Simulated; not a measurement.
# InNa6, PBE: a self-consistent calculation at fixed positions

Program: an electronic-structure code (development build), plane waves with its own PAW datasets. The cell is a crystal's, with a point defect. It was generated, and needn't be a real material.

## Input

Lengths are in Å, energies in eV and positions fractional. Keys for the starting density, mixing and convergence are left out.

```yaml
crystal:
  lattice:
    - [5.532912, 0.075077, -0.160758]
    - [-2.701437, 4.627947, 0.152338]
    - [-0.284898, 0.147255, 9.082008]
  atoms:
    - { symbol: In, position: [0.334445, 0.702022, 0.284924] }
    - { symbol: Na, position: [0.013778, 0.967273, 0.258826] }
    - { symbol: Na, position: [0.979344, 0.997308, 0.768021] }
    - { symbol: Na, position: [0.314939, 0.620991, 0.592813] }
    - { symbol: Na, position: [0.624586, 0.292915, 0.108153] }
    - { symbol: Na, position: [0.2514, 0.650437, 0.902354] }
    - { symbol: Na, position: [0.613955, 0.313499, 0.394543] }
kpoints:
  mp_grid: { grid: [4, 4, 2], shift: [0.5, 0.0, 0.0] }
magnetization:
  spin_polarized: false
scf:
  occupations: { method: fermi_dirac }
  lower_state_search: "off"
hamiltonian:
  pseudopotentials: { kind: paw }
  xc: pbe
basis:
  ecutwfc: 420
```

## Result

- Free energy: -14515.3652 eV per cell, -2073.6236 eV per atom (its zero depends on the PAW datasets)
- Energy extrapolated to zero smearing: -14515.3144 eV per cell
- Valence electrons: 67
- k-points at the start of the run: 16
- Spin: not polarised

Electrons near each atom are the smooth valence density's integral over a sphere (radii in Å: In 1.40, Na 1.40). The spheres may overlap, only waves up to 11 Å⁻¹ are summed, and the values aren't ionic charges.

| Atom | Electrons |
|---|---|
| In 1 | 11.46 |
| Na 2 | 8.33 |
| Na 3 | 8.22 |
| Na 4 | 8.31 |
| Na 5 | 8.27 |
| Na 6 | 8.26 |
| Na 7 | 8.31 |

Long-wave Fourier components of the smooth valence density, as its integral over the cell times exp(-iG·r), in electrons:

| h k l | d, Å | Re | Im |
|---|---|---|---|
| 0 0 1 | 9.066 | -2.41 | -13.0 |
| 1 0 0 | 4.814 | -4.31 | -12.9 |
| 1 -1 0 | 4.693 | -6.90 | 3.95 |
| 0 1 0 | 4.662 | -2.91 | 8.44 |
| 0 0 2 | 4.533 | -15.1 | 6.94 |
| 1 0 -1 | 4.317 | -0.34 | -8.04 |
| 1 -1 -1 | 4.289 | 8.92 | -8.50 |
| 0 1 1 | 4.203 | -1.89 | -1.19 |
| 1 0 1 | 4.189 | 8.81 | 11.5 |
| 0 1 -1 | 4.092 | 7.36 | -1.94 |
| 1 -1 1 | 4.056 | -12.7 | 2.29 |
| 1 -1 -2 | 3.378 | -12.3 | -1.26 |
| 1 0 -2 | 3.361 | -17.0 | 0.73 |
| 0 1 2 | 3.305 | -20.2 | -6.41 |

This state isn't known to be the ground state.
